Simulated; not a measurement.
# Au2Sn2Ca2, a composed functional: a self-consistent calculation at fixed positions

Program: an electronic-structure code (development build), plane waves with its own PAW datasets. The cell is a slab in vacuum. It was generated, and needn't be a real material.

## Input

Lengths are in Å, energies in eV and positions fractional. Keys for the starting density, mixing and convergence are left out.

```yaml
crystal:
  lattice:
    - [4.432283, 0.0, 0.0]
    - [-2.377852, -5.327099, 0.0]
    - [0.0, 0.0, 21.09369673]
  atoms:
    - { symbol: Au, position: [0.751803, 0.899986, 0.40296398] }
    - { symbol: Au, position: [0.063287, 0.466121, 0.55430922] }
    - { symbol: Sn, position: [0.403064, 0.252117, 0.59703602] }
    - { symbol: Sn, position: [0.182966, 0.685054, 0.44579237] }
    - { symbol: Ca, position: [0.441553, 0.331811, 0.46304685] }
    - { symbol: Ca, position: [0.716805, 0.821531, 0.56218411] }
kpoints:
  mp_grid: { grid: [5, 4, 1], shift: [0.5, 0.0, 0.0] }
magnetization:
  spin_polarized: false
scf:
  occupations: { method: fermi_dirac, width: 0.0138 }
  lower_state_search: "off"
hamiltonian:
  pseudopotentials: { kind: paw }
  xc:
    exchange: { pbe: { weight: 1.0, kappa: 1.24, mu: 0.2174 } }
    correlation: pbe
efield:
  axis: 3
  dipole_correction: true
basis:
  ecutwfc: 420
```

## Result

- Free energy: -42007.0219 eV per cell, -7001.1703 eV per atom (its zero depends on the PAW datasets)
- Energy extrapolated to zero smearing: -42007.0190 eV per cell
- Valence electrons: 86
- k-points at the start of the run: 11
- Spin: not polarised

Electrons near each atom are the smooth valence density's integral over a sphere (radii in Å: Au 1.40, Sn 1.40, Ca 1.40). The spheres may overlap, only waves up to 11 Å⁻¹ are summed, and the values aren't ionic charges.

| Atom | Electrons |
|---|---|
| Au 1 | 17.85 |
| Au 2 | 18.12 |
| Sn 3 | 12.43 |
| Sn 4 | 12.53 |
| Ca 5 | 8.59 |
| Ca 6 | 8.49 |

Long-wave Fourier components of the smooth valence density, as its integral over the cell times exp(-iG·r), in electrons:

| h k l | d, Å | Re | Im |
|---|---|---|---|
| 0 0 1 | 21.094 | -76.1 | 0.30 |
| 0 0 2 | 10.547 | 50.3 | -0.90 |
| 0 0 3 | 7.031 | -18.0 | 1.94 |
| 0 1 0 | 5.327 | -7.97 | 5.35 |
| 0 0 4 | 5.273 | -10.4 | -3.19 |
| 0 1 1 | 5.165 | 21.5 | -14.0 |
| 0 1 -1 | 5.165 | -3.18 | 4.12 |
| 0 1 2 | 4.755 | -31.6 | 18.4 |
| 0 1 -2 | 4.755 | 7.79 | -11.2 |
| 0 1 3 | 4.246 | 33.6 | -17.0 |
| 0 1 -3 | 4.246 | -5.29 | 13.9 |
| 0 0 5 | 4.219 | 28.0 | 4.07 |
| 1 -1 0 | 4.135 | 3.28 | 11.4 |
| 1 -1 1 | 4.058 | 4.57 | -11.3 |

This state isn't known to be the ground state.
